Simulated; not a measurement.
# Dy2Ag4In, r2SCAN: a self-consistent calculation at fixed positions

Program: an electronic-structure code (development build), plane waves with its own PAW datasets. The cell is a crystal's, with a point defect. It was generated, and needn't be a real material.

## Input

Lengths are in Å, energies in eV and positions fractional. Keys for the starting density, mixing and convergence are left out.

```yaml
crystal:
  lattice:
    - [-3.485151, 0.18725, 3.435377]
    - [3.616366, 0.020627, 3.566591]
    - [-0.166622, 6.635496, 0.207877]
  atoms:
    - { symbol: Dy, position: [0.011945, 0.000163, 0.993278] }
    - { symbol: Dy, position: [0.509688, 0.486053, 0.527324] }
    - { symbol: Ag, position: [0.05361, 0.507871, 0.275297] }
    - { symbol: Ag, position: [0.486476, 0.980966, 0.724199] }
    - { symbol: Ag, position: [0.016822, 0.532434, 0.764565] }
    - { symbol: Ag, position: [0.518152, 0.987281, 0.271263] }
    - { symbol: In, position: [0.515507, 0.482107, 0.027971] }
kpoints:
  mp_grid: { grid: [4, 4, 3], shift: [0.0, 0.0, 0.0] }
magnetization:
  spin_polarized: false
scf:
  occupations: { method: fermi_dirac }
  lower_state_search: standard
hamiltonian:
  pseudopotentials: { kind: paw }
  xc: r2scan
basis:
  ecutwfc: 500
```

## Result

- Free energy: -57254.9616 eV per cell, -8179.2802 eV per atom (its zero depends on the PAW datasets)
- Energy extrapolated to zero smearing: -57254.6070 eV per cell
- Valence electrons: 129
- k-points at the start of the run: 26
- Spin: not polarised

Electrons near each atom are the smooth valence density's integral over a sphere (radii in Å: Dy 1.40, Ag 1.40, In 1.40). The spheres may overlap, only waves up to 11 Å⁻¹ are summed, and the values aren't ionic charges.

| Atom | Electrons |
|---|---|
| Dy 1 | 17.83 |
| Dy 2 | 17.91 |
| Ag 3 | 18.12 |
| Ag 4 | 18.14 |
| Ag 5 | 18.16 |
| Ag 6 | 18.09 |
| In 7 | 11.51 |

Long-wave Fourier components of the smooth valence density, as its integral over the cell times exp(-iG·r), in electrons:

| h k l | d, Å | Re | Im |
|---|---|---|---|
| 0 0 1 | 6.620 | 5.15 | 1.86 |
| 0 1 0 | 5.079 | -10.2 | 4.73 |
| 1 0 0 | 4.882 | -11.2 | -5.80 |
| 1 0 1 | 4.085 | 23.8 | 0.12 |
| 0 1 1 | 4.048 | 14.3 | -0.32 |
| 0 1 -1 | 4.011 | 19.9 | 0.18 |
| 1 0 -1 | 3.790 | 23.5 | -1.05 |
| 1 -1 0 | 3.546 | -19.0 | 0.89 |
| 1 1 0 | 3.494 | -17.5 | 6.62 |
| 0 0 2 | 3.310 | -18.1 | -0.27 |
| 1 -1 1 | 3.193 | 19.7 | -1.17 |
| 1 1 1 | 3.173 | 16.5 | 0.03 |
| 1 -1 -1 | 3.062 | 5.16 | -2.41 |
| 1 1 -1 | 3.014 | 8.09 | -2.50 |

This state isn't known to be the ground state.
